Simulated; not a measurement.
# RhGa, PBE: a self-consistent calculation at fixed positions

Program: an electronic-structure code (development build), plane waves with its own PAW datasets. The cell is a known structure type with other elements put in, then strained and with its atoms displaced. It was generated, and needn't be a real material.

## Input

Lengths are in Å, energies in eV and positions fractional. Keys for the starting density, mixing and convergence are left out.

```yaml
crystal:
  lattice:
    - [3.070576, -0.00899, -0.002849]
    - [-0.00899, 3.077214, 0.0046]
    - [-0.002849, 0.0046, 3.078873]
  atoms:
    - { symbol: Rh, position: [0.472627, 0.479899, 0.503902] }
    - { symbol: Ga, position: [0.982396, 0.983037, 0.978424] }
kpoints:
  mp_grid: { grid: [6, 6, 6], shift: [0.0, 0.0, 0.0] }
magnetization:
  spin_polarized: false
scf:
  occupations: { method: gaussian, width: 0.0102 }
  lower_state_search: "off"
hamiltonian:
  pseudopotentials: { kind: paw }
  xc: pbe
basis:
  ecutwfc: 420
```

## Result

- Free energy: -10187.1933 eV per cell, -5093.5966 eV per atom (its zero depends on the PAW datasets)
- Energy extrapolated to zero smearing: -10187.1931 eV per cell
- Valence electrons: 30
- k-points at the start of the run: 112
- Spin: not polarised

Electrons near each atom are the smooth valence density's integral over a sphere (radii in Å: Rh 1.40, Ga 1.40). The spheres may overlap, only waves up to 11 Å⁻¹ are summed, and the values aren't ionic charges.

| Atom | Electrons |
|---|---|
| Rh 1 | 16.32 |
| Ga 2 | 12.21 |

Long-wave Fourier components of the smooth valence density, as the integral over the cell of the density times exp(-iG·r), in electrons:

| h k l | d, Å | Re | Im |
|---|---|---|---|
| 0 0 1 | 3.079 | -1.85 | 1.53 |
| 0 1 0 | 3.077 | -1.73 | -0.41 |
| 1 0 0 | 3.071 | -1.65 | -0.87 |
| 1 -1 0 | 2.180 | 14.9 | 0.37 |
| 0 1 1 | 2.180 | 14.7 | 2.54 |
| 1 0 -1 | 2.176 | 14.7 | 1.28 |
| 0 1 -1 | 2.173 | 14.8 | 0.91 |
| 1 0 1 | 2.172 | 14.6 | 2.90 |
| 1 1 0 | 2.167 | 14.3 | 3.78 |
| 1 -1 -1 | 1.782 | 0.78 | -1.22 |
| 1 -1 1 | 1.776 | 0.77 | 0.76 |
| 1 1 1 | 1.773 | 0.66 | 0.70 |
| 1 1 -1 | 1.772 | 1.10 | -1.21 |
| 0 0 2 | 1.539 | 9.34 | 1.29 |

This state isn't known to be the ground state.
